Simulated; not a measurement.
# Fe2Br2O6N6, a composed functional: a self-consistent calculation at fixed positions

Program: an electronic-structure code (development build), plane waves with its own PAW datasets. The cell is disordered. It was generated, and needn't be a real material.

## Input

Lengths are in Å, energies in eV and positions fractional. Keys for the starting density, mixing and convergence are left out.

```yaml
crystal:
  lattice:
    - [6.524789, -0.053334, -0.840088]
    - [-0.213315, 6.166692, 0.309873]
    - [-0.352711, -0.723021, 7.467359]
  atoms:
    - { symbol: Fe, position: [0.784029, 0.16107, 0.082156] }
    - { symbol: Fe, position: [0.326648, 0.751968, 0.632101] }
    - { symbol: Br, position: [0.188336, 0.199319, 0.41882] }
    - { symbol: Br, position: [0.040758, 0.380035, 0.788145] }
    - { symbol: O, position: [0.405462, 0.16478, 0.817724] }
    - { symbol: O, position: [0.52738, 0.965995, 0.362288] }
    - { symbol: O, position: [0.427703, 0.462903, 0.016493] }
    - { symbol: O, position: [0.84703, 0.038071, 0.556649] }
    - { symbol: O, position: [0.97398, 0.856004, 0.821431] }
    - { symbol: O, position: [0.546315, 0.376677, 0.316902] }
    - { symbol: "N", position: [0.617896, 0.330663, 0.633972] }
    - { symbol: "N", position: [0.952062, 0.652741, 0.301058] }
    - { symbol: "N", position: [0.717353, 0.669615, 0.514753] }
    - { symbol: "N", position: [0.393987, 0.901073, 0.036684] }
    - { symbol: "N", position: [0.303856, 0.650281, 0.250522] }
    - { symbol: "N", position: [0.692449, 0.626676, 0.879391] }
kpoints:
  mp_grid: { grid: [3, 3, 3], shift: [0.0, 0.5, 0.0] }
magnetization:
  spin_polarized: false
scf:
  occupations: { method: fermi_dirac }
  lower_state_search: "off"
hamiltonian:
  pseudopotentials: { kind: paw }
  xc: { exchange: b88, correlation: pbe }
basis:
  ecutwfc: 420
```

## Result

- Free energy: -20217.8347 eV per cell, -1263.6147 eV per atom (its zero depends on the PAW datasets)
- Energy extrapolated to zero smearing: -20217.1644 eV per cell
- Valence electrons: 112
- k-points at the start of the run: 14
- Spin: not polarised

Electrons near each atom are the smooth valence density's integral over a sphere (radii in Å: Fe 1.40, Br 1.40, O 0.95, N 1.02). The spheres may overlap, only waves up to 11 Å⁻¹ are summed, and the values aren't ionic charges.

| Atom | Electrons |
|---|---|
| Fe 1 | 14.47 |
| Fe 2 | 14.49 |
| Br 3 | 5.70 |
| Br 4 | 5.67 |
| O 5 | 5.15 |
| O 6 | 5.11 |
| O 7 | 5.11 |
| O 8 | 5.10 |
| O 9 | 5.13 |
| O 10 | 5.11 |
| N 11 | 3.98 |
| N 12 | 4.02 |
| N 13 | 3.97 |
| N 14 | 3.99 |
| N 15 | 3.99 |
| N 16 | 3.99 |

Long-wave Fourier components of the smooth valence density, as its integral over the cell times exp(-iG·r), in electrons:

| h k l | d, Å | Re | Im |
|---|---|---|---|
| 0 0 1 | 7.387 | -3.05 | 5.66 |
| 1 0 0 | 6.469 | -14.4 | 3.04 |
| 0 1 0 | 6.162 | 4.24 | 0.48 |
| 1 0 -1 | 5.354 | -6.33 | 5.54 |
| 0 1 -1 | 4.862 | 9.06 | -12.9 |
| 0 1 1 | 4.611 | -8.91 | -12.8 |
| 1 -1 0 | 4.595 | -11.4 | 6.67 |
| 1 0 1 | 4.492 | 10.0 | 11.8 |
| 1 1 0 | 4.339 | 20.2 | 3.50 |
| 1 -1 -1 | 4.059 | -5.29 | -1.63 |
| 1 1 -1 | 4.025 | -1.75 | 6.68 |
| 1 -1 1 | 3.762 | 2.83 | 4.79 |
| 0 0 2 | 3.693 | 2.12 | -6.40 |
| 1 1 1 | 3.511 | 10.6 | 6.33 |

This state isn't known to be the ground state.
